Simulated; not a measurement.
# OsMgSr2O6, PBE +U: a self-consistent calculation at fixed positions

Program: an electronic-structure code (development build), plane waves with its own PAW datasets. The cell is a known structure type with other elements put in, at an estimated volume. It was generated, and needn't be a real material.

## Input

Lengths are in Å, energies in eV and positions fractional. Keys for the starting density, mixing and convergence are left out.

```yaml
crystal:
  lattice:
    - [0.0, 4.04875883, 4.04875883]
    - [4.04875883, 0.0, 4.04875883]
    - [4.04875883, 4.04875883, 0.0]
  atoms:
    - { symbol: Os, position: [0.0, 0.0, 0.0], spin: 2.0 }
    - { symbol: Mg, position: [0.5, 0.5, 0.5] }
    - { symbol: Sr, position: [0.25, 0.25, 0.25] }
    - { symbol: Sr, position: [0.75, 0.75, 0.75] }
    - { symbol: O, position: [0.759338737, 0.240661263, 0.240661263] }
    - { symbol: O, position: [0.240661263, 0.759338737, 0.759338737] }
    - { symbol: O, position: [0.240661263, 0.759338737, 0.240661263] }
    - { symbol: O, position: [0.759338737, 0.240661263, 0.759338737] }
    - { symbol: O, position: [0.240661263, 0.240661263, 0.759338737] }
    - { symbol: O, position: [0.759338737, 0.759338737, 0.240661263] }
kpoints:
  mp_grid: { grid: [4, 4, 4], shift: [0.0, 0.0, 0.0] }
magnetization:
  spin_polarized: true
scf:
  occupations: { method: fermi_dirac }
hamiltonian:
  pseudopotentials: { kind: paw }
  xc: pbe
  hubbard:
    projectors: all-electron-ortho-atomic
    sites: [{ species: Os, l: d, u_eff: 3.49 }]
basis:
  ecutwfc: 420
```

## Result

- Free energy: -23805.0891 eV per cell, -2380.5089 eV per atom (its zero depends on the PAW datasets)
- Energy extrapolated to zero smearing: -23805.0384 eV per cell
- Valence electrons: 82
- k-points at the start of the run: 8
- Spin: collinear
- Total spin moment of the cell: about 2.0 μB

Electrons near each atom are the smooth valence density's integral over a sphere (radii in Å: Os 1.40, Mg 1.40, Sr 1.40, O 0.95). The spheres may overlap, only waves up to 11 Å⁻¹ are summed, and the values aren't ionic charges. The spin moments are the program's own, from other spheres that don't overlap.

| Atom | Electrons | Spin moment, μB |
|---|---|---|
| Os 1 | 15.57 | 1.01 |
| Mg 2 | 9.53 | 0.00 |
| Sr 3 | 7.98 | 0.01 |
| Sr 4 | 7.98 | 0.01 |
| O 5 | 5.69 | 0.04 |
| O 6 | 5.69 | 0.04 |
| O 7 | 5.69 | 0.04 |
| O 8 | 5.69 | 0.04 |
| O 9 | 5.69 | 0.04 |
| O 10 | 5.69 | 0.04 |

Eigenvalues of the Hubbard occupation matrices (spin up; spin down):

- Os 1 5d: 0.48 0.48 0.88 0.88 0.88; 0.41 0.41 0.41 0.45 0.45

Long-wave Fourier components of the smooth valence density, as its integral over the cell times exp(-iG·r), in electrons:

| h k l | d, Å | Re | Im |
|---|---|---|---|
| 0 0 1 | 4.675 | 5.67 | 0.00 |
| 0 1 0 | 4.675 | 5.67 | 0.00 |
| 1 0 0 | 4.675 | 5.67 | 0.00 |
| 1 1 1 | 4.675 | 5.67 | 0.00 |
| 0 1 1 | 4.049 | 17.2 | 0.00 |
| 1 0 1 | 4.049 | 17.2 | 0.00 |
| 1 1 0 | 4.049 | 17.2 | 0.00 |
| 0 1 -1 | 2.863 | 15.4 | 0.00 |
| 1 0 -1 | 2.863 | 15.4 | 0.00 |
| 1 1 2 | 2.863 | 15.4 | 0.00 |
| 1 -1 0 | 2.863 | 15.4 | 0.00 |
| 1 2 1 | 2.863 | 15.4 | 0.00 |
| 2 1 1 | 2.863 | 15.4 | 0.00 |
| 0 1 2 | 2.442 | 0.07 | 0.00 |

This state isn't known to be the ground state.
